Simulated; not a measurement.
# Br6B2Se2, PBE: a self-consistent calculation at fixed positions

Program: an electronic-structure code (development build), plane waves with its own PAW datasets. The cell is a crystal's, with a point defect. It was generated, and needn't be a real material.

## Input

Lengths are in Å, energies in eV and positions fractional. Keys for the starting density, mixing and convergence are left out.

```yaml
crystal:
  lattice:
    - [-0.056385, 3.79071, -0.012096]
    - [8.598426, -2.018517, 0.239888]
    - [3.561729, -0.02787, -8.359]
  atoms:
    - { symbol: Br, position: [0.724295, 0.468134, 0.568799] }
    - { symbol: B, position: [0.275717, 0.53156, 0.421577] }
    - { symbol: Se, position: [0.209082, 0.404018, 0.690953] }
    - { symbol: Se, position: [0.818733, 0.597043, 0.326355] }
    - { symbol: Br, position: [0.297387, 0.657637, 0.746062] }
    - { symbol: Br, position: [0.643432, 0.336314, 0.239855] }
    - { symbol: Br, position: [0.660985, 0.246622, 0.920829] }
    - { symbol: B, position: [0.351772, 0.770533, 0.064188] }
    - { symbol: Br, position: [0.078114, 0.071928, 0.657014] }
    - { symbol: Br, position: [0.955972, 0.909244, 0.369105] }
kpoints:
  mp_grid: { grid: [5, 3, 2], shift: [0.0, 0.0, 0.0] }
magnetization:
  spin_polarized: false
scf:
  occupations: { method: fermi_dirac }
  lower_state_search: "off"
hamiltonian:
  pseudopotentials: { kind: paw }
  xc: pbe
basis:
  ecutwfc: 420
```

## Result

- Free energy: -27933.0758 eV per cell, -2793.3076 eV per atom (its zero depends on the PAW datasets)
- Energy extrapolated to zero smearing: -27932.9799 eV per cell
- Valence electrons: 80
- k-points at the start of the run: 16
- Spin: not polarised

Electrons near each atom are the smooth valence density's integral over a sphere (radii in Å: Br 1.40, B 1.15, Se 1.40). The spheres may overlap, only waves up to 11 Å⁻¹ are summed, and the values aren't ionic charges.

| Atom | Electrons |
|---|---|
| Br 1 | 7.20 |
| B 2 | 2.85 |
| Se 3 | 15.54 |
| Se 4 | 15.48 |
| Br 5 | 6.02 |
| Br 6 | 5.91 |
| Br 7 | 5.99 |
| B 8 | 1.79 |
| Br 9 | 5.89 |
| Br 10 | 5.88 |

Long-wave Fourier components of the smooth valence density, as its integral over the cell times exp(-iG·r), in electrons:

| h k l | d, Å | Re | Im |
|---|---|---|---|
| 0 0 1 | 8.453 | -19.9 | 4.57 |
| 0 1 0 | 7.973 | -28.1 | -3.81 |
| 0 1 1 | 7.285 | 25.3 | -5.76 |
| 0 1 -1 | 4.962 | -3.08 | -2.98 |
| 0 1 2 | 4.475 | 1.62 | 0.76 |
| 0 2 1 | 4.258 | -25.5 | 1.07 |
| 0 0 2 | 4.226 | -20.1 | 2.27 |
| 0 2 0 | 3.987 | 9.22 | 1.39 |
| 1 -1 0 | 3.711 | 5.21 | -5.74 |
| 1 0 0 | 3.663 | 7.91 | 2.03 |
| 0 2 2 | 3.643 | 9.47 | -3.17 |
| 1 -1 -1 | 3.503 | 13.5 | 2.24 |
| 1 0 1 | 3.476 | 15.0 | -1.26 |
| 1 -1 1 | 3.302 | -32.5 | 2.74 |

This state isn't known to be the ground state.
